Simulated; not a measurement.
# Te4Au4I4, PBE: a self-consistent calculation at fixed positions

Program: an electronic-structure code (development build), plane waves with its own PAW datasets. The cell is strained, with displaced atoms. It was generated, and needn't be a real material.

## Input

Lengths are in Å, energies in eV and positions fractional. Keys for the starting density, mixing and convergence are left out.

```yaml
crystal:
  lattice:
    - [7.285996, -0.080723, -0.120207]
    - [-0.084158, 7.43354, -0.032036]
    - [-2.13872, -0.006838, 6.640061]
  atoms:
    - { symbol: Te, position: [0.652022, 0.097505, 0.002216] }
    - { symbol: Te, position: [0.32122, 0.648154, 0.517063] }
    - { symbol: Te, position: [0.330011, 0.877779, 0.003381] }
    - { symbol: Te, position: [0.683452, 0.368709, 0.464473] }
    - { symbol: Au, position: [0.45966, 0.132672, 0.220487] }
    - { symbol: Au, position: [0.512256, 0.65632, 0.290423] }
    - { symbol: Au, position: [0.530267, 0.851249, 0.757329] }
    - { symbol: Au, position: [0.465512, 0.359425, 0.745473] }
    - { symbol: I, position: [0.170582, 0.081503, 0.389678] }
    - { symbol: I, position: [0.826733, 0.572036, 0.121766] }
    - { symbol: I, position: [0.828972, 0.895545, 0.626996] }
    - { symbol: I, position: [0.157555, 0.452934, 0.891913] }
kpoints:
  mp_grid: { grid: [3, 3, 3], shift: [0.0, 0.0, 0.0] }
magnetization:
  spin_polarized: false
scf:
  occupations: { method: fermi_dirac }
  lower_state_search: "off"
hamiltonian:
  pseudopotentials: { kind: paw }
  xc: pbe
basis:
  ecutwfc: 420
```

## Result

- Free energy: -110566.7349 eV per cell, -9213.8946 eV per atom (its zero depends on the PAW datasets)
- Energy extrapolated to zero smearing: -110566.7205 eV per cell
- Valence electrons: 208
- k-points at the start of the run: 14
- Spin: not polarised

Electrons near each atom are the smooth valence density's integral over a sphere (radii in Å: Te 1.40, Au 1.40, I 1.40). The spheres may overlap, only waves up to 11 Å⁻¹ are summed, and the values aren't ionic charges.

| Atom | Electrons |
|---|---|
| Te 1 | 14.39 |
| Te 2 | 14.36 |
| Te 3 | 14.33 |
| Te 4 | 14.09 |
| Au 5 | 18.24 |
| Au 6 | 18.06 |
| Au 7 | 18.28 |
| Au 8 | 17.81 |
| I 9 | 15.08 |
| I 10 | 15.04 |
| I 11 | 15.11 |
| I 12 | 15.06 |

Long-wave Fourier components of the smooth valence density, as the integral over the cell of the density times exp(-iG·r), in electrons:

| h k l | d, Å | Re | Im |
|---|---|---|---|
| 0 1 0 | 7.432 | 2.06 | 8.87 |
| 1 0 0 | 6.897 | -64.2 | -3.32 |
| 0 0 1 | 6.604 | 0.04 | -1.05 |
| 1 0 -1 | 5.793 | -2.10 | -1.82 |
| 1 -1 0 | 5.117 | -7.24 | 0.75 |
| 1 1 0 | 4.996 | -6.01 | -2.44 |
| 0 1 -1 | 4.959 | 10.4 | -2.06 |
| 0 1 1 | 4.914 | -1.45 | -4.89 |
| 1 -1 -1 | 4.596 | -2.33 | -5.46 |
| 1 1 -1 | 4.542 | -1.30 | 8.66 |
| 1 0 1 | 4.148 | -0.51 | 0.10 |
| 0 2 0 | 3.716 | 13.2 | -0.05 |
| 1 -1 1 | 3.654 | -64.0 | 1.46 |
| 1 1 1 | 3.591 | -67.0 | 6.31 |

This state isn't known to be the ground state.
